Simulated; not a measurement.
# Sb2YbMg2, PBEsol +U with spin-orbit coupling: a self-consistent calculation at fixed positions

Program: an electronic-structure code (development build), plane waves with its own PAW datasets. The cell is strained, with displaced atoms. It was generated, and needn't be a real material.

## Input

Lengths are in Å, energies in eV and positions fractional. Keys for the starting density, mixing and convergence are left out.

```yaml
crystal:
  lattice:
    - [4.692841, 0.054049, 0.105706]
    - [-2.299613, 4.167115, 0.001851]
    - [0.171403, 0.102426, 7.418007]
  atoms:
    - { symbol: Sb, position: [0.668553, 0.373578, 0.246734] }
    - { symbol: Sb, position: [0.362374, 0.677967, 0.76048] }
    - { symbol: Yb, position: [0.002566, 0.001077, 0.016662] }
    - { symbol: Mg, position: [0.644912, 0.330085, 0.616224] }
    - { symbol: Mg, position: [0.325072, 0.627843, 0.368238] }
kpoints:
  mp_grid: { grid: [4, 4, 3], shift: [0.5, 0.5, 0.5] }
magnetization:
  noncollinear: true
  spin_orbit: true
scf:
  occupations: { method: fermi_dirac, width: 0.0329 }
hamiltonian:
  pseudopotentials: { kind: paw_fr }
  xc: pbesol
  hubbard:
    projectors: all-electron-ortho-atomic
    sites: [{ species: Yb, l: f, u_eff: 2.05 }]
basis:
  ecutwfc: 420
```

## Result

- Free energy: -30339.8248 eV per cell, -6067.9650 eV per atom (its zero depends on the PAW datasets)
- Energy extrapolated to zero smearing: -30339.8242 eV per cell
- Valence electrons: 74
- k-points at the start of the run: 24
- Spin: spinor wavefunctions, with every site's spin moment under 0.01 μB

Electrons near each atom are the smooth valence density's integral over a sphere (radii in Å: Sb 1.40, Yb 1.40, Mg 1.40). The spheres may overlap, only waves up to 11 Å⁻¹ are summed, and the values aren't ionic charges.

| Atom | Electrons |
|---|---|
| Sb 1 | 13.32 |
| Sb 2 | 13.22 |
| Yb 3 | 21.99 |
| Mg 4 | 8.90 |
| Mg 5 | 8.94 |

Eigenvalues of the Hubbard occupation matrices (spin and orbital together):

- Yb 3 4f: 0.99 0.99 0.99 0.99 0.99 0.99 0.99 0.99 1.00 1.00 1.00 1.00 1.00 1.00

Long-wave Fourier components of the smooth valence density, as its integral over the cell times exp(-iG·r), in electrons:

| h k l | d, Å | Re | Im |
|---|---|---|---|
| 0 0 1 | 7.410 | 10.1 | -2.94 |
| 0 1 0 | 4.192 | -3.03 | 0.73 |
| 1 0 0 | 4.130 | -2.11 | 0.16 |
| 1 -1 0 | 4.055 | 5.83 | -0.47 |
| 0 0 2 | 3.705 | -2.65 | -2.87 |
| 1 0 1 | 3.692 | 31.5 | -4.65 |
| 0 1 1 | 3.690 | 15.8 | 3.93 |
| 0 1 -1 | 3.609 | 32.0 | -0.69 |
| 1 -1 1 | 3.597 | 12.2 | -2.74 |
| 1 0 -1 | 3.530 | 15.5 | 3.52 |
| 1 -1 -1 | 3.518 | 30.4 | 3.87 |
| 1 0 2 | 2.833 | 37.5 | -2.93 |
| 0 1 2 | 2.813 | 13.0 | -7.72 |
| 1 -1 2 | 2.772 | 6.88 | -4.10 |

This state isn't known to be the ground state.
